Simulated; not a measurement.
# Ag2Bi2Te4BaP2Mn2, a composed functional: a self-consistent calculation at fixed positions

Program: an electronic-structure code (development build), plane waves with its own PAW datasets. The cell is a stack of two films. It was generated, and needn't be a real material.

## Input

Lengths are in Å, energies in eV and positions fractional. Keys for the starting density, mixing and convergence are left out.

```yaml
crystal:
  lattice:
    - [4.071955, -0.00958, -0.069515]
    - [2.053672, -7.749727, 0.073937]
    - [-0.219356, -0.185687, 12.774259]
  atoms:
    - { symbol: Ag, position: [0.109135, 0.903674, 0.141232] }
    - { symbol: Ag, position: [0.035301, 0.00711, 0.460327] }
    - { symbol: Bi, position: [0.410416, 0.385595, 0.054476] }
    - { symbol: Bi, position: [0.285378, 0.4855, 0.379615] }
    - { symbol: Te, position: [0.744826, 0.687757, 0.180765] }
    - { symbol: Te, position: [0.683097, 0.807598, 0.502434] }
    - { symbol: Te, position: [0.967756, 0.175907, 0.259399] }
    - { symbol: Te, position: [0.890041, 0.31432, 0.590595] }
    - { symbol: Ba, position: [0.010716, 0.895925, 0.822022] }
    - { symbol: P, position: [0.353844, 0.241755, 0.919542] }
    - { symbol: P, position: [0.666213, 0.550475, 0.72192] }
    - { symbol: Mn, position: [0.730701, 0.46459, 0.895946] }
    - { symbol: Mn, position: [0.213465, 0.375987, 0.747338] }
kpoints:
  mp_grid: { grid: [5, 3, 2], shift: [0.0, 0.5, 0.5] }
magnetization:
  spin_polarized: false
scf:
  occupations: { method: fermi_dirac, width: 0.0182 }
  lower_state_search: "off"
hamiltonian:
  pseudopotentials: { kind: paw }
  xc: { exchange: rpw86, correlation: none }
basis:
  ecutwfc: 420
```

## Result

- Free energy: -82849.6807 eV per cell, -6373.0524 eV per atom (its zero depends on the PAW datasets)
- Energy extrapolated to zero smearing: -82849.6694 eV per cell
- Valence electrons: 182
- k-points at the start of the run: 15
- Spin: not polarised

Electrons near each atom are the smooth valence density's integral over a sphere (radii in Å: Ag 1.40, Bi 1.40, Te 1.40, Ba 1.40, P 1.39, Mn 1.40). The spheres may overlap, only waves up to 11 Å⁻¹ are summed, and the values aren't ionic charges.

| Atom | Electrons |
|---|---|
| Ag 1 | 18.11 |
| Ag 2 | 18.15 |
| Bi 3 | 13.13 |
| Bi 4 | 12.59 |
| Te 5 | 14.08 |
| Te 6 | 14.13 |
| Te 7 | 14.07 |
| Te 8 | 14.13 |
| Ba 9 | 7.26 |
| P 10 | 4.95 |
| P 11 | 4.63 |
| Mn 12 | 14.39 |
| Mn 13 | 14.53 |

Long-wave Fourier components of the smooth valence density, as its integral over the cell times exp(-iG·r), in electrons:

| h k l | d, Å | Re | Im |
|---|---|---|---|
| 0 0 1 | 12.765 | -7.31 | -15.7 |
| 0 1 0 | 7.742 | -11.8 | -11.0 |
| 0 1 1 | 6.706 | 0.29 | -24.3 |
| 0 1 -1 | 6.537 | -35.5 | 23.7 |
| 0 0 2 | 6.382 | 2.75 | -5.56 |
| 0 1 2 | 4.996 | 18.6 | -3.41 |
| 0 1 -2 | 4.857 | 1.56 | 14.6 |
| 0 0 3 | 4.255 | -40.1 | -8.74 |
| 1 1 0 | 3.942 | 17.8 | -14.2 |
| 1 0 0 | 3.931 | 33.2 | 3.92 |
| 0 2 0 | 3.871 | 11.1 | 42.2 |
| 1 0 -1 | 3.801 | -12.4 | 4.64 |
| 1 1 -1 | 3.794 | 3.41 | 24.1 |
| 0 1 3 | 3.775 | -19.3 | -38.8 |

This state isn't known to be the ground state.
